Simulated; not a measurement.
# Co2TaO3, r2SCAN +U: a self-consistent calculation at fixed positions

Program: an electronic-structure code (development build), plane waves with its own PAW datasets. The cell is a known structure type with other elements put in, at an estimated volume. It was generated, and needn't be a real material.

## Input

Lengths are in Å, energies in eV and positions fractional. Keys for the starting density, mixing and convergence are left out.

```yaml
crystal:
  lattice:
    - [2.586185, 4.479404, 0.0]
    - [-2.586185, 4.479404, 0.0]
    - [0.0, 0.0, 3.478057]
  atoms:
    - { symbol: Co, position: [0.3333, 0.3334, 0.5], spin: 3.0 }
    - { symbol: Co, position: [0.6666, 0.6667, 0.5], spin: 3.0 }
    - { symbol: Ta, position: [0.0, 0.0, 0.0] }
    - { symbol: O, position: [0.5, 0.5, 0.0] }
    - { symbol: O, position: [0.5, 0.0, 0.0] }
    - { symbol: O, position: [0.0, 0.5, 0.0] }
kpoints:
  mp_grid: { grid: [4, 4, 5], shift: [0.0, 0.0, 0.0] }
magnetization:
  spin_polarized: true
scf:
  occupations: { method: gaussian, width: 0.0263 }
hamiltonian:
  pseudopotentials: { kind: paw }
  xc: r2scan
  hubbard:
    projectors: all-electron-ortho-atomic
    sites: [{ species: Co, l: d, u_eff: 6.69 }]
    double_counting: amf
basis:
  ecutwfc: 500
```

## Result

- Free energy: -21915.6901 eV per cell, -3652.6150 eV per atom (its zero depends on the PAW datasets)
- Energy extrapolated to zero smearing: -21915.6899 eV per cell
- Valence electrons: 65
- k-points at the start of the run: 42 (the crystal's symmetry wasn't imposed)
- Spin: collinear
- Total spin moment of the cell: about 0.2 μB

Electrons near each atom are the smooth valence density's integral over a sphere (radii in Å: Co 1.39, Ta 1.40, O 0.95). The spheres may overlap, only waves up to 11 Å⁻¹ are summed, and the values aren't ionic charges. The spin moments are the program's own, from other spheres that don't overlap.

| Atom | Electrons | Spin moment, μB |
|---|---|---|
| Co 1 | 15.75 | 0.89 |
| Co 2 | 15.75 | 0.89 |
| Ta 3 | 10.54 | -1.01 |
| O 4 | 5.61 | -0.05 |
| O 5 | 5.61 | 0.00 |
| O 6 | 5.61 | 0.00 |

Long-wave Fourier components of the smooth valence density, as its integral over the cell times exp(-iG·r), in electrons:

| h k l | d, Å | Re | Im |
|---|---|---|---|
| 1 1 0 | 4.479 | -10.6 | 0.00 |
| 0 1 0 | 4.479 | -10.6 | 0.00 |
| 1 0 0 | 4.479 | -10.6 | 0.00 |
| 0 0 1 | 3.478 | -4.34 | 0.00 |
| 1 1 1 | 2.747 | 13.2 | 0.04 |
| 1 1 -1 | 2.747 | 13.2 | -0.04 |
| 0 1 1 | 2.747 | 13.2 | -0.03 |
| 0 1 -1 | 2.747 | 13.2 | 0.02 |
| 1 0 1 | 2.747 | 13.2 | -0.02 |
| 1 0 -1 | 2.747 | 13.2 | 0.03 |
| 1 2 0 | 2.586 | 24.4 | -0.01 |
| 2 1 0 | 2.586 | 24.4 | 0.01 |
| 1 -1 0 | 2.586 | 24.3 | 0.01 |
| 2 2 0 | 2.240 | 4.43 | 0.00 |

A later search on this cell and these settings reached a state 2.8 meV per atom lower, so the state above isn't the ground state.
